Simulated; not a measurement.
# Zn2P2Ce, BLYP: a self-consistent calculation at fixed positions

Program: an electronic-structure code (development build), plane waves with its own PAW datasets. The cell is a known structure type with other elements put in, at an estimated volume. It was generated, and needn't be a real material.

## Input

Lengths are in Å, energies in eV and positions fractional. Keys for the starting density, mixing and convergence are left out.

```yaml
crystal:
  lattice:
    - [2.06189648, 3.57131022, 0.0]
    - [-2.06189648, 3.57131022, 0.0]
    - [0.0, 0.0, 6.98124228]
  atoms:
    - { symbol: Zn, position: [0.3333, 0.3334, 0.6318] }
    - { symbol: Zn, position: [0.6667, 0.6666, 0.3682] }
    - { symbol: P, position: [0.3333, 0.3334, 0.2606] }
    - { symbol: P, position: [0.6667, 0.6666, 0.7394] }
    - { symbol: Ce, position: [0.0, 0.0, 0.0] }
kpoints:
  mp_grid: { grid: [5, 5, 3], shift: [0.0, 0.0, 0.5] }
magnetization:
  spin_polarized: false
scf:
  occupations: { method: fermi_dirac }
  lower_state_search: "off"
hamiltonian:
  pseudopotentials: { kind: paw }
  xc: blyp
basis:
  ecutwfc: 420
```

## Result

- Free energy: -14774.4613 eV per cell, -2954.8923 eV per atom (its zero depends on the PAW datasets)
- Energy extrapolated to zero smearing: -14774.3155 eV per cell
- Valence electrons: 46
- k-points at the start of the run: 24
- Spin: not polarised

Electrons near each atom are the smooth valence density's integral over a sphere (radii in Å: Zn 1.40, P 1.39, Ce 1.40). The spheres may overlap, only waves up to 11 Å⁻¹ are summed, and the values aren't ionic charges.

| Atom | Electrons |
|---|---|
| Zn 1 | 11.28 |
| Zn 2 | 11.28 |
| P 3 | 4.68 |
| P 4 | 4.68 |
| Ce 5 | 9.38 |

Long-wave Fourier components of the smooth valence density, as its integral over the cell times exp(-iG·r), in electrons:

| h k l | d, Å | Re | Im |
|---|---|---|---|
| 0 0 1 | 6.981 | -5.72 | 0.00 |
| 1 0 0 | 3.571 | -5.78 | 0.00 |
| 1 1 0 | 3.571 | -5.78 | 0.00 |
| 0 1 0 | 3.571 | -5.79 | 0.00 |
| 0 0 2 | 3.491 | -0.66 | 0.00 |
| 1 0 1 | 3.179 | 18.6 | 0.00 |
| 1 0 -1 | 3.179 | 3.53 | 0.00 |
| 1 1 1 | 3.179 | 3.53 | 0.00 |
| 1 1 -1 | 3.179 | 18.6 | 0.00 |
| 0 1 1 | 3.179 | 18.6 | 0.00 |
| 0 1 -1 | 3.179 | 3.54 | 0.00 |
| 1 0 2 | 2.496 | -7.85 | 0.00 |
| 1 0 -2 | 2.496 | 17.7 | 0.00 |
| 1 1 2 | 2.496 | 17.7 | 0.00 |

This state isn't known to be the ground state.
